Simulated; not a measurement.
# InSr2F6Co, r2SCAN: a self-consistent calculation at fixed positions

Program: an electronic-structure code (development build), plane waves with its own PAW datasets. The cell is a known structure type with other elements put in, at an estimated volume. It was generated, and needn't be a real material.

## Input

Lengths are in Å, energies in eV and positions fractional. Keys for the starting density, mixing and convergence are left out.

```yaml
crystal:
  lattice:
    - [0.0, 4.181612, 4.181612]
    - [4.181612, 0.0, 4.181612]
    - [4.181612, 4.181612, 0.0]
  atoms:
    - { symbol: In, position: [0.0, 0.0, 0.0] }
    - { symbol: Sr, position: [0.25, 0.25, 0.25] }
    - { symbol: Sr, position: [0.75, 0.75, 0.75] }
    - { symbol: F, position: [0.75, 0.25, 0.25] }
    - { symbol: F, position: [0.25, 0.75, 0.25] }
    - { symbol: F, position: [0.25, 0.75, 0.75] }
    - { symbol: F, position: [0.75, 0.25, 0.75] }
    - { symbol: F, position: [0.25, 0.25, 0.75] }
    - { symbol: F, position: [0.75, 0.75, 0.25] }
    - { symbol: Co, position: [0.5, 0.5, 0.5] }
kpoints:
  mp_grid: { grid: [4, 4, 4], shift: [0.0, 0.0, 0.0] }
magnetization:
  spin_polarized: false
scf:
  occupations: { method: gaussian, width: 0.0157 }
  lower_state_search: "off"
hamiltonian:
  pseudopotentials: { kind: paw }
  xc: r2scan
basis:
  ecutwfc: 500
```

## Result

- Free energy: -22716.9101 eV per cell, -2271.6910 eV per atom (its zero depends on the PAW datasets)
- Energy extrapolated to zero smearing: -22716.9092 eV per cell
- Valence electrons: 92
- k-points at the start of the run: 8
- Spin: not polarised

Electrons near each atom are the smooth valence density's integral over a sphere (radii in Å: In 1.40, Sr 1.40, F 0.96, Co 1.39). The spheres may overlap, only waves up to 11 Å⁻¹ are summed, and the values aren't ionic charges.

| Atom | Electrons |
|---|---|
| In 1 | 11.95 |
| Sr 2 | 7.90 |
| Sr 3 | 7.90 |
| F 4 | 6.76 |
| F 5 | 6.76 |
| F 6 | 6.76 |
| F 7 | 6.76 |
| F 8 | 6.76 |
| F 9 | 6.76 |
| Co 10 | 16.68 |

Long-wave Fourier components of the smooth valence density, as its integral over the cell times exp(-iG·r), in electrons:

| h k l | d, Å | Re | Im |
|---|---|---|---|
| 0 0 1 | 4.829 | -4.82 | 0.00 |
| 0 1 0 | 4.829 | -4.82 | 0.00 |
| 1 0 0 | 4.829 | -4.82 | 0.00 |
| 1 1 1 | 4.829 | -4.82 | 0.00 |
| 0 1 1 | 4.182 | 23.9 | 0.00 |
| 1 0 1 | 4.182 | 23.9 | 0.00 |
| 1 1 0 | 4.182 | 23.9 | 0.00 |
| 0 1 -1 | 2.957 | 18.2 | 0.00 |
| 1 0 -1 | 2.957 | 18.2 | 0.00 |
| 1 1 2 | 2.957 | 18.2 | 0.00 |
| 1 -1 0 | 2.957 | 18.2 | 0.00 |
| 1 2 1 | 2.957 | 18.2 | 0.00 |
| 2 1 1 | 2.957 | 18.2 | 0.00 |
| 0 1 2 | 2.522 | -5.11 | 0.00 |

This state isn't known to be the ground state.
